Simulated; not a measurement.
# Ag3Pr3Ge3, PBE: a self-consistent calculation at fixed positions

Program: an electronic-structure code (development build), plane waves with its own PAW datasets. The cell is a known structure type with other elements put in, then strained and with its atoms displaced. It was generated, and needn't be a real material.

## Input

Lengths are in Å, energies in eV and positions fractional. Keys for the starting density, mixing and convergence are left out.

```yaml
crystal:
  lattice:
    - [3.759329, 6.359656, 0.039119]
    - [-3.445574, 6.17851, 0.005044]
    - [0.020146, 0.015074, 4.33528]
  atoms:
    - { symbol: Ag, position: [0.351853, 0.315451, 0.49785] }
    - { symbol: Ag, position: [0.640459, 0.700814, 0.518904] }
    - { symbol: Ag, position: [0.010562, 0.004311, 0.980006] }
    - { symbol: Pr, position: [0.579822, 0.425355, 0.985459] }
    - { symbol: Pr, position: [0.429716, 0.978439, 0.036372] }
    - { symbol: Pr, position: [0.994158, 0.589194, 0.011305] }
    - { symbol: Ge, position: [0.234005, 0.759071, 0.505306] }
    - { symbol: Ge, position: [0.782953, 0.980844, 0.506304] }
    - { symbol: Ge, position: [0.985386, 0.252805, 0.557017] }
kpoints:
  mp_grid: { grid: [3, 3, 4], shift: [0.0, 0.5, 0.0] }
magnetization:
  spin_polarized: false
scf:
  occupations: { method: fermi_dirac }
  lower_state_search: "off"
hamiltonian:
  pseudopotentials: { kind: paw }
  xc: pbe
basis:
  ecutwfc: 420
```

## Result

- Free energy: -56461.1371 eV per cell, -6273.4597 eV per atom (its zero depends on the PAW datasets)
- Energy extrapolated to zero smearing: -56460.4556 eV per cell
- Valence electrons: 138
- k-points at the start of the run: 19
- Spin: not polarised

Electrons near each atom are the smooth valence density's integral over a sphere (radii in Å: Ag 1.40, Pr 1.40, Ge 1.40). The spheres may overlap, only waves up to 11 Å⁻¹ are summed, and the values aren't ionic charges.

| Atom | Electrons |
|---|---|
| Ag 1 | 18.17 |
| Ag 2 | 18.30 |
| Ag 3 | 18.29 |
| Pr 4 | 10.45 |
| Pr 5 | 10.51 |
| Pr 6 | 10.43 |
| Ge 7 | 12.90 |
| Ge 8 | 12.89 |
| Ge 9 | 12.90 |

Long-wave Fourier components of the smooth valence density, as its integral over the cell times exp(-iG·r), in electrons:

| h k l | d, Å | Re | Im |
|---|---|---|---|
| 1 0 0 | 6.380 | 4.27 | 0.26 |
| 1 1 0 | 6.263 | 6.56 | -1.39 |
| 0 1 0 | 6.110 | 10.3 | 3.87 |
| 0 0 1 | 4.335 | -24.3 | 6.69 |
| 2 1 0 | 3.693 | 26.9 | -7.36 |
| 1 0 1 | 3.605 | 10.2 | 4.61 |
| 1 -1 0 | 3.599 | 24.3 | 8.65 |
| 1 1 1 | 3.576 | 16.0 | 0.62 |
| 1 0 -1 | 3.567 | 15.6 | -5.46 |
| 1 1 -1 | 3.554 | 7.09 | -7.35 |
| 0 1 -1 | 3.543 | 5.21 | -1.16 |
| 1 2 0 | 3.536 | 22.4 | 3.20 |
| 0 1 1 | 3.528 | 9.91 | -1.24 |
| 2 0 0 | 3.190 | 10.7 | 1.87 |

This state isn't known to be the ground state.
